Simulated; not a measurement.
# Ir4Nd2, a composed functional: a self-consistent calculation at fixed positions

Program: an electronic-structure code (development build), plane waves with its own PAW datasets. The cell is a known structure type with other elements put in, at an estimated volume. It was generated, and needn't be a real material.

## Input

Lengths are in Å, energies in eV and positions fractional. Keys for the starting density, mixing and convergence are left out.

```yaml
crystal:
  lattice:
    - [0.0, 3.865019, 3.865019]
    - [3.865019, 0.0, 3.865019]
    - [3.865019, 3.865019, 0.0]
  atoms:
    - { symbol: Ir, position: [0.625, 0.625, 0.625] }
    - { symbol: Ir, position: [0.125, 0.625, 0.625] }
    - { symbol: Ir, position: [0.625, 0.625, 0.125] }
    - { symbol: Ir, position: [0.625, 0.125, 0.625] }
    - { symbol: Nd, position: [0.0, 0.0, 0.0] }
    - { symbol: Nd, position: [0.25, 0.25, 0.25] }
kpoints:
  mp_grid: { grid: [4, 4, 4], shift: [0.0, 0.0, 0.0] }
magnetization:
  spin_polarized: false
scf:
  occupations: { method: fermi_dirac, width: 0.031 }
  lower_state_search: standard
hamiltonian:
  pseudopotentials: { kind: paw }
  xc: { exchange: r2scan, correlation: pbe }
basis:
  ecutwfc: 500
```

## Result

- Free energy: -62473.6934 eV per cell, -10412.2822 eV per atom (its zero depends on the PAW datasets)
- Energy extrapolated to zero smearing: -62473.6537 eV per cell
- Valence electrons: 96
- k-points at the start of the run: 36 (the crystal's symmetry wasn't imposed)
- Spin: not polarised

Electrons near each atom are the smooth valence density's integral over a sphere (radii in Å: Ir 1.40, Nd 1.40). The spheres may overlap, only waves up to 11 Å⁻¹ are summed, and the values aren't ionic charges.

| Atom | Electrons |
|---|---|
| Ir 1 | 16.03 |
| Ir 2 | 16.03 |
| Ir 3 | 16.03 |
| Ir 4 | 16.03 |
| Nd 5 | 11.58 |
| Nd 6 | 11.58 |

Long-wave Fourier components of the smooth valence density, as its integral over the cell times exp(-iG·r), in electrons:

| h k l | d, Å | Re | Im |
|---|---|---|---|
| 0 0 1 | 4.463 | -9.17 | 9.17 |
| 0 1 0 | 4.463 | -9.16 | 9.16 |
| 1 0 0 | 4.463 | -9.17 | 9.17 |
| 1 1 1 | 4.463 | -9.17 | -9.17 |
| 0 1 -1 | 2.733 | 11.3 | 0.00 |
| 1 0 -1 | 2.733 | 11.2 | 0.00 |
| 1 1 2 | 2.733 | 11.2 | 0.00 |
| 1 2 1 | 2.733 | 11.3 | 0.00 |
| 1 -1 0 | 2.733 | 11.3 | 0.00 |
| 2 1 1 | 2.733 | 11.2 | 0.00 |
| 0 1 2 | 2.331 | 14.8 | 14.8 |
| 0 2 1 | 2.331 | 14.8 | 14.8 |
| 1 0 2 | 2.331 | 14.8 | 14.8 |
| 1 1 -1 | 2.331 | 14.8 | -14.8 |

This state isn't known to be the ground state.
